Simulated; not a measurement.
# Cl2O8Cu4As2, PBE: a self-consistent calculation at fixed positions

Program: an electronic-structure code (development build), plane waves with its own PAW datasets. The cell is disordered. It was generated, and needn't be a real material.

## Input

Lengths are in Å, energies in eV and positions fractional. Keys for the starting density, mixing and convergence are left out.

```yaml
crystal:
  lattice:
    - [6.729657, 0.011233, -0.610168]
    - [0.004748, 5.487012, 0.35693]
    - [-0.136428, 0.529733, 6.616517]
  atoms:
    - { symbol: Cl, position: [0.712099, 0.047982, 0.46172] }
    - { symbol: Cl, position: [0.896775, 0.346739, 0.240334] }
    - { symbol: O, position: [0.82858, 0.621463, 0.951889] }
    - { symbol: O, position: [0.524289, 0.244331, 0.162114] }
    - { symbol: O, position: [0.411283, 0.242737, 0.431626] }
    - { symbol: O, position: [0.188445, 0.500659, 0.191333] }
    - { symbol: Cu, position: [0.476346, 0.717986, 0.306612] }
    - { symbol: Cu, position: [0.570454, 0.433644, 0.725218] }
    - { symbol: O, position: [0.168119, 0.507859, 0.482648] }
    - { symbol: O, position: [0.891941, 0.724904, 0.663004] }
    - { symbol: O, position: [0.671186, 0.975717, 0.05541] }
    - { symbol: O, position: [0.849026, 0.709674, 0.360252] }
    - { symbol: Cu, position: [0.972022, 0.257826, 0.718378] }
    - { symbol: Cu, position: [0.046686, 0.931326, 0.096909] }
    - { symbol: As, position: [0.172488, 0.937988, 0.507755] }
    - { symbol: As, position: [0.229027, 0.620331, 0.855849] }
kpoints:
  mp_grid: { grid: [3, 4, 3], shift: [0.0, 0.0, 0.0] }
magnetization:
  spin_polarized: false
scf:
  occupations: { method: fermi_dirac }
  lower_state_search: "off"
hamiltonian:
  pseudopotentials: { kind: paw }
  xc: pbe
basis:
  ecutwfc: 420
```

## Result

- Free energy: -42875.0792 eV per cell, -2679.6925 eV per atom (its zero depends on the PAW datasets)
- Energy extrapolated to zero smearing: -42874.8754 eV per cell
- Valence electrons: 168
- k-points at the start of the run: 19
- Spin: not polarised

Electrons near each atom are the smooth valence density's integral over a sphere (radii in Å: Cl 1.28, O 0.95, Cu 1.40, As 1.40). The spheres may overlap, only waves up to 11 Å⁻¹ are summed, and the values aren't ionic charges.

| Atom | Electrons |
|---|---|
| Cl 1 | 6.04 |
| Cl 2 | 5.99 |
| O 3 | 5.25 |
| O 4 | 5.20 |
| O 5 | 5.29 |
| O 6 | 5.32 |
| Cu 7 | 17.88 |
| Cu 8 | 17.85 |
| O 9 | 5.30 |
| O 10 | 5.29 |
| O 11 | 5.21 |
| O 12 | 5.28 |
| Cu 13 | 17.96 |
| Cu 14 | 17.95 |
| As 15 | 13.54 |
| As 16 | 13.54 |

Long-wave Fourier components of the smooth valence density, as its integral over the cell times exp(-iG·r), in electrons:

| h k l | d, Å | Re | Im |
|---|---|---|---|
| 1 0 0 | 6.715 | 14.5 | -7.06 |
| 0 0 1 | 6.529 | -9.89 | -0.76 |
| 0 1 0 | 5.441 | -10.9 | 12.0 |
| 1 0 -1 | 4.965 | 15.5 | -8.23 |
| 0 1 1 | 4.513 | 23.3 | -17.2 |
| 1 0 1 | 4.441 | 4.36 | 16.1 |
| 1 1 0 | 4.254 | 33.6 | -1.28 |
| 1 -1 0 | 4.201 | 7.41 | 1.52 |
| 0 1 -1 | 3.910 | -21.7 | 28.3 |
| 1 -1 -1 | 3.866 | -5.55 | 0.52 |
| 1 1 1 | 3.636 | 8.91 | 25.1 |
| 1 1 -1 | 3.496 | 1.21 | 2.60 |
| 2 0 0 | 3.358 | 27.4 | -15.6 |
| 1 -1 1 | 3.273 | 4.57 | -0.98 |

This state isn't known to be the ground state.
